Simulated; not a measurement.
# Mg2BaGe2, a composed functional: a self-consistent calculation at fixed positions

Program: an electronic-structure code (development build), plane waves with its own PAW datasets. The cell is a crystal's, with a point defect. It was generated, and needn't be a real material.

## Input

Lengths are in Å, energies in eV and positions fractional. Keys for the starting density, mixing and convergence are left out.

```yaml
crystal:
  lattice:
    - [4.692372, -0.003315, 0.003461]
    - [-0.003315, 4.666497, -0.002139]
    - [0.005907, -0.003651, 7.979917]
  atoms:
    - { symbol: Mg, position: [0.008136, 0.989541, 0.005399] }
    - { symbol: Mg, position: [0.527169, 0.509963, 0.030944] }
    - { symbol: Ba, position: [0.495977, 0.949765, 0.645137] }
    - { symbol: Ge, position: [0.474604, 0.992395, 0.18595] }
    - { symbol: Ge, position: [0.984111, 0.455897, 0.796719] }
kpoints:
  mp_grid: { grid: [4, 4, 3], shift: [0.5, 0.5, 0.0] }
magnetization:
  spin_polarized: false
scf:
  occupations: { method: fermi_dirac }
  lower_state_search: "off"
hamiltonian:
  pseudopotentials: { kind: paw }
  xc: { exchange: r2scan, correlation: pbesol }
basis:
  ecutwfc: 500
```

## Result

- Free energy: -18448.7659 eV per cell, -3689.7532 eV per atom (its zero depends on the PAW datasets)
- Energy extrapolated to zero smearing: -18448.7024 eV per cell
- Valence electrons: 58
- k-points at the start of the run: 24
- Spin: not polarised

Electrons near each atom are the smooth valence density's integral over a sphere (radii in Å: Mg 1.40, Ba 1.40, Ge 1.40). The spheres may overlap, only waves up to 11 Å⁻¹ are summed, and the values aren't ionic charges.

| Atom | Electrons |
|---|---|
| Mg 1 | 8.89 |
| Mg 2 | 8.91 |
| Ba 3 | 7.32 |
| Ge 4 | 12.87 |
| Ge 5 | 12.84 |

Long-wave Fourier components of the smooth valence density, as the integral over the cell of the density times exp(-iG·r), in electrons:

| h k l | d, Å | Re | Im |
|---|---|---|---|
| 0 0 1 | 7.980 | 22.5 | 4.87 |
| 1 0 0 | 4.692 | -5.77 | 0.13 |
| 0 1 0 | 4.667 | 6.09 | 0.22 |
| 1 0 1 | 4.048 | -0.14 | 18.8 |
| 1 0 -1 | 4.042 | 4.62 | -17.5 |
| 0 1 -1 | 4.030 | -3.81 | 14.9 |
| 0 1 1 | 4.027 | 0.75 | -16.1 |
| 0 0 2 | 3.990 | -3.39 | -10.2 |
| 1 -1 0 | 3.311 | -9.51 | 0.18 |
| 1 1 0 | 3.307 | -8.83 | -8.84 |
| 1 -1 1 | 3.060 | 5.92 | -6.68 |
| 1 -1 -1 | 3.057 | 13.1 | 2.38 |
| 1 1 1 | 3.055 | 11.8 | -6.72 |
| 1 1 -1 | 3.054 | 7.39 | 1.43 |

This state isn't known to be the ground state.
